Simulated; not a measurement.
# F4Tl2Al2, r2SCAN with spin-orbit coupling: a self-consistent calculation at fixed positions

Program: an electronic-structure code (development build), plane waves with its own PAW datasets. The cell is a known structure type with other elements put in, at an estimated volume. It was generated, and needn't be a real material.

## Input

Lengths are in Å, energies in eV and positions fractional. Keys for the starting density, mixing and convergence are left out.

```yaml
crystal:
  lattice:
    - [2.803045, 4.855012, 0.0]
    - [-2.803045, 4.855012, 0.0]
    - [-2.803045, 1.618334, 4.817118]
  atoms:
    - { symbol: F, position: [0.5, 0.5, 0.0] }
    - { symbol: F, position: [0.0, 0.5, 0.0] }
    - { symbol: F, position: [0.5, 0.0, 0.0] }
    - { symbol: F, position: [0.5, 0.0, 0.5] }
    - { symbol: Tl, position: [0.123, 0.754, 0.369] }
    - { symbol: Tl, position: [0.877, 0.246, 0.631] }
    - { symbol: Al, position: [0.381, 0.238, 0.143] }
    - { symbol: Al, position: [0.619, 0.762, 0.857] }
kpoints:
  mp_grid: { grid: [4, 5, 4], shift: [0.5, 0.0, 0.0] }
magnetization:
  noncollinear: true
  spin_orbit: true
scf:
  occupations: { method: fermi_dirac }
hamiltonian:
  pseudopotentials: { kind: paw_fr }
  xc: r2scan
basis:
  ecutwfc: 500
```

## Result

- Free energy: -27173.9089 eV per cell, -3396.7386 eV per atom (its zero depends on the PAW datasets)
- Energy extrapolated to zero smearing: -27173.8908 eV per cell
- Valence electrons: 60
- k-points at the start of the run: 40
- Spin: spinor wavefunctions, with every site's spin moment under 0.01 μB

Electrons near each atom are the smooth valence density's integral over a sphere (radii in Å: F 0.96, Tl 1.40, Al 1.40). The spheres may overlap, only waves up to 11 Å⁻¹ are summed, and the values aren't ionic charges.

| Atom | Electrons |
|---|---|
| F 1 | 6.85 |
| F 2 | 6.85 |
| F 3 | 6.85 |
| F 4 | 6.87 |
| Tl 5 | 11.34 |
| Tl 6 | 11.34 |
| Al 7 | 4.14 |
| Al 8 | 4.14 |

Long-wave Fourier components of the smooth valence density, as its integral over the cell times exp(-iG·r), in electrons:

| h k l | d, Å | Re | Im |
|---|---|---|---|
| 0 0 1 | 4.817 | 0.59 | 0.00 |
| 1 0 0 | 4.602 | -0.24 | 0.00 |
| 0 1 1 | 4.602 | -0.25 | 0.00 |
| 1 1 0 | 4.602 | -0.25 | 0.00 |
| 1 0 -1 | 4.030 | 0.61 | 0.00 |
| 1 1 1 | 4.030 | 0.61 | 0.00 |
| 0 1 0 | 4.030 | 0.61 | 0.00 |
| 0 1 2 | 2.898 | -13.8 | 0.00 |
| 1 0 1 | 2.898 | -13.8 | 0.00 |
| 1 1 -1 | 2.898 | -13.8 | 0.00 |
| 1 2 1 | 2.803 | 13.1 | 0.00 |
| 1 -1 -1 | 2.803 | 13.2 | 0.00 |
| 2 1 0 | 2.803 | 13.2 | 0.00 |
| 0 1 -1 | 2.483 | -17.8 | 0.00 |

This state isn't known to be the ground state.
